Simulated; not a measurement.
# Cd2Dy2Bi4, PBE: a self-consistent calculation at fixed positions

Program: an electronic-structure code (development build), plane waves with its own PAW datasets. The cell is a known structure type with other elements put in, then strained and with its atoms displaced. It was generated, and needn't be a real material.

## Input

Lengths are in Å, energies in eV and positions fractional. Keys for the starting density, mixing and convergence are left out.

```yaml
crystal:
  lattice:
    - [0.135863, 4.631479, -0.029677]
    - [4.618449, 0.135863, -0.020196]
    - [2.428153, 2.458608, -11.604354]
  atoms:
    - { symbol: Cd, position: [0.777059, 0.235988, 0.500647] }
    - { symbol: Cd, position: [0.292408, 0.746029, 0.477017] }
    - { symbol: Dy, position: [0.092498, 0.151651, 0.768964] }
    - { symbol: Dy, position: [0.886022, 0.849493, 0.236296] }
    - { symbol: Bi, position: [0.33228, 0.363666, 0.347197] }
    - { symbol: Bi, position: [0.696383, 0.674725, 0.654226] }
    - { symbol: Bi, position: [0.48292, 0.993752, 0.012174] }
    - { symbol: Bi, position: [0.019029, 0.537131, 0.013285] }
kpoints:
  mp_grid: { grid: [4, 4, 2], shift: [0.0, 0.0, 0.0] }
magnetization:
  spin_polarized: false
scf:
  occupations: { method: fermi_dirac }
  lower_state_search: "off"
hamiltonian:
  pseudopotentials: { kind: paw }
  xc: pbe
basis:
  ecutwfc: 420
```

## Result

- Free energy: -87301.0345 eV per cell, -10912.6293 eV per atom (its zero depends on the PAW datasets)
- Energy extrapolated to zero smearing: -87300.1967 eV per cell
- Valence electrons: 140
- k-points at the start of the run: 20
- Spin: not polarised

Electrons near each atom are the smooth valence density's integral over a sphere (radii in Å: Cd 1.40, Dy 1.40, Bi 1.40). The spheres may overlap, only waves up to 11 Å⁻¹ are summed, and the values aren't ionic charges.

| Atom | Electrons |
|---|---|
| Cd 1 | 18.80 |
| Cd 2 | 18.86 |
| Dy 3 | 17.78 |
| Dy 4 | 17.83 |
| Bi 5 | 13.06 |
| Bi 6 | 12.96 |
| Bi 7 | 12.85 |
| Bi 8 | 12.86 |

Long-wave Fourier components of the smooth valence density, as its integral over the cell times exp(-iG·r), in electrons:

| h k l | d, Å | Re | Im |
|---|---|---|---|
| 0 0 1 | 11.578 | -22.4 | -4.98 |
| 0 0 2 | 5.789 | 16.8 | 2.12 |
| 1 0 1 | 4.546 | 9.13 | -0.29 |
| 0 1 1 | 4.531 | 21.4 | 3.67 |
| 1 0 0 | 4.525 | 14.4 | 0.40 |
| 0 1 0 | 4.516 | 7.35 | 4.53 |
| 1 0 2 | 3.990 | 3.43 | -5.40 |
| 0 1 2 | 3.974 | 4.80 | -0.06 |
| 1 0 -1 | 3.946 | 8.37 | -6.31 |
| 0 1 -1 | 3.945 | -5.37 | 0.10 |
| 0 0 3 | 3.860 | -0.03 | -10.8 |
| 1 1 1 | 3.366 | -1.28 | 3.30 |
| 1 0 3 | 3.293 | -38.3 | -1.33 |
| 0 1 3 | 3.282 | -32.3 | 6.86 |

This state isn't known to be the ground state.
